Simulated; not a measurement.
# Mo4S8Al, PBE: a self-consistent calculation at fixed positions

Program: an electronic-structure code (development build), plane waves with its own PAW datasets. The cell is strained, with displaced atoms. It was generated, and needn't be a real material.

## Input

Lengths are in Å, energies in eV and positions fractional. Keys for the starting density, mixing and convergence are left out.

```yaml
crystal:
  lattice:
    - [6.706889, -0.099341, 0.084979]
    - [3.229101, 5.887332, 0.033547]
    - [3.3566, 1.906723, 5.855809]
  atoms:
    - { symbol: Mo, position: [0.381697, 0.382777, 0.417075] }
    - { symbol: S, position: [0.628784, 0.613882, 0.637403] }
    - { symbol: S, position: [0.610259, 0.64007, 0.110834] }
    - { symbol: S, position: [0.105852, 0.623988, 0.641002] }
    - { symbol: S, position: [0.624767, 0.083876, 0.645322] }
    - { symbol: Al, position: [0.975557, 0.012429, 0.001088] }
    - { symbol: S, position: [0.109986, 0.167239, 0.611652] }
    - { symbol: S, position: [0.611713, 0.152356, 0.138302] }
    - { symbol: S, position: [0.172846, 0.60741, 0.095112] }
    - { symbol: S, position: [0.164321, 0.122131, 0.163911] }
    - { symbol: Mo, position: [0.415405, 0.373998, 0.815594] }
    - { symbol: Mo, position: [0.828597, 0.368203, 0.394826] }
    - { symbol: Mo, position: [0.378841, 0.847902, 0.373531] }
kpoints:
  mp_grid: { grid: [3, 3, 3], shift: [0.5, 0.5, 0.5] }
magnetization:
  spin_polarized: false
scf:
  occupations: { method: fermi_dirac }
  lower_state_search: "off"
hamiltonian:
  pseudopotentials: { kind: paw }
  xc: pbe
basis:
  ecutwfc: 420
```

## Result

- Free energy: -27585.8392 eV per cell, -2121.9876 eV per atom (its zero depends on the PAW datasets)
- Energy extrapolated to zero smearing: -27585.7499 eV per cell
- Valence electrons: 107
- k-points at the start of the run: 14
- Spin: not polarised

Electrons near each atom are the smooth valence density's integral over a sphere (radii in Å: Mo 1.40, S 1.32, Al 1.40). The spheres may overlap, only waves up to 11 Å⁻¹ are summed, and the values aren't ionic charges.

| Atom | Electrons |
|---|---|
| Mo 1 | 12.98 |
| S 2 | 5.59 |
| S 3 | 5.49 |
| S 4 | 5.54 |
| S 5 | 5.61 |
| Al 6 | 2.51 |
| S 7 | 5.60 |
| S 8 | 5.62 |
| S 9 | 5.41 |
| S 10 | 5.74 |
| Mo 11 | 13.03 |
| Mo 12 | 12.78 |
| Mo 13 | 12.96 |

Long-wave Fourier components of the smooth valence density, as its integral over the cell times exp(-iG·r), in electrons:

| h k l | d, Å | Re | Im |
|---|---|---|---|
| 0 0 1 | 5.815 | -20.6 | -9.88 |
| 0 1 0 | 5.627 | -17.2 | -15.7 |
| 1 0 0 | 5.578 | -21.5 | -12.4 |
| 1 1 1 | 5.485 | -20.9 | 9.69 |
| 1 0 1 | 4.949 | 2.93 | 0.40 |
| 0 1 1 | 4.896 | 8.24 | 0.28 |
| 1 1 0 | 4.768 | 8.30 | 0.37 |
| 0 1 -1 | 3.522 | 1.41 | 7.38 |
| 1 1 2 | 3.500 | 4.11 | 4.75 |
| 1 0 -1 | 3.479 | 2.68 | 1.16 |
| 1 -1 0 | 3.462 | 0.87 | -1.02 |
| 1 2 1 | 3.355 | 1.70 | 1.59 |
| 2 1 1 | 3.351 | 2.88 | 1.58 |
| 1 0 2 | 3.034 | 9.41 | -9.33 |

This state isn't known to be the ground state.
